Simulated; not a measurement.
# Y2Li2F8, a composed functional: a self-consistent calculation at fixed positions

Program: an electronic-structure code (development build), plane waves with its own PAW datasets. The cell matches entry 1531438 of the Crystallography Open Database, at 1.033 times its volume per atom.

## Input

Lengths are in Å, energies in eV and positions fractional. Keys for the starting density, mixing and convergence are left out.

```yaml
crystal:
  lattice:
    - [-2.77054317, 5.2653593, 2.40615204]
    - [2.32589845, -5.2653593, 2.40615204]
    - [2.77054317, 5.2653593, -2.40615204]
  atoms:
    - { symbol: "Y", position: [0.879, 0.25, 0.129] }
    - { symbol: "Y", position: [0.121, 0.75, 0.871] }
    - { symbol: Li, position: [0.362, 0.25, 0.612] }
    - { symbol: Li, position: [0.638, 0.75, 0.388] }
    - { symbol: F, position: [0.4322, 0.073, 0.2332] }
    - { symbol: F, position: [0.1602, 0.427, 0.8592] }
    - { symbol: F, position: [0.5678, 0.927, 0.7668] }
    - { symbol: F, position: [0.8398, 0.573, 0.1408] }
    - { symbol: F, position: [0.7877, 0.186, 0.4617] }
    - { symbol: F, position: [0.2757, 0.314, 0.1017] }
    - { symbol: F, position: [0.2123, 0.814, 0.5383] }
    - { symbol: F, position: [0.7243, 0.686, 0.8983] }
kpoints:
  mp_grid: { grid: [4, 5, 4], shift: [0.0, 0.0, 0.0] }
magnetization:
  spin_polarized: false
scf:
  occupations: { method: fermi_dirac }
  lower_state_search: "off"
hamiltonian:
  pseudopotentials: { kind: paw }
  xc: { exchange: { pbe: 0.35, rpbe: 0.65 }, correlation: lyp }
basis:
  ecutwfc: 420
```

## Result

- Free energy: -14621.2091 eV per cell, -1218.4341 eV per atom (its zero depends on the PAW datasets)
- Energy extrapolated to zero smearing: -14621.2091 eV per cell
- Valence electrons: 84
- k-points at the start of the run: 42
- Spin: not polarised

Electrons near each atom are the smooth valence density's integral over a sphere (radii in Å: Y 1.40, Li 1.40, F 0.96). The spheres may overlap, only waves up to 11 Å⁻¹ are summed, and the values aren't ionic charges.

| Atom | Electrons |
|---|---|
| Y 1 | 9.20 |
| Y 2 | 9.20 |
| Li 3 | 3.96 |
| Li 4 | 3.96 |
| F 5 | 6.81 |
| F 6 | 6.81 |
| F 7 | 6.81 |
| F 8 | 6.81 |
| F 9 | 6.80 |
| F 10 | 6.80 |
| F 11 | 6.80 |
| F 12 | 6.80 |

Long-wave Fourier components of the smooth valence density, as the integral over the cell of the density times exp(-iG·r), in electrons:

| h k l | d, Å | Re | Im |
|---|---|---|---|
| 1 -1 1 | 5.265 | 2.33 | 0.00 |
| 1 -1 0 | 4.572 | -14.2 | 0.00 |
| 0 0 1 | 4.572 | 14.2 | 0.00 |
| 0 1 -1 | 4.377 | 3.80 | 0.00 |
| 1 0 0 | 4.377 | 3.80 | 0.00 |
| 0 1 -2 | 3.008 | 10.4 | 0.00 |
| 2 -1 0 | 3.008 | -10.4 | 0.00 |
| 1 -1 2 | 2.887 | -4.84 | 0.00 |
| 2 -2 1 | 2.887 | 4.84 | 0.00 |
| 1 -2 2 | 2.836 | 8.16 | 0.00 |
| 2 -1 1 | 2.836 | 8.16 | 0.00 |
| 1 0 1 | 2.821 | 11.0 | 0.00 |
| 1 -2 1 | 2.821 | -11.0 | 0.00 |
| 2 -2 2 | 2.633 | 10.3 | 0.00 |

This state isn't known to be the ground state.
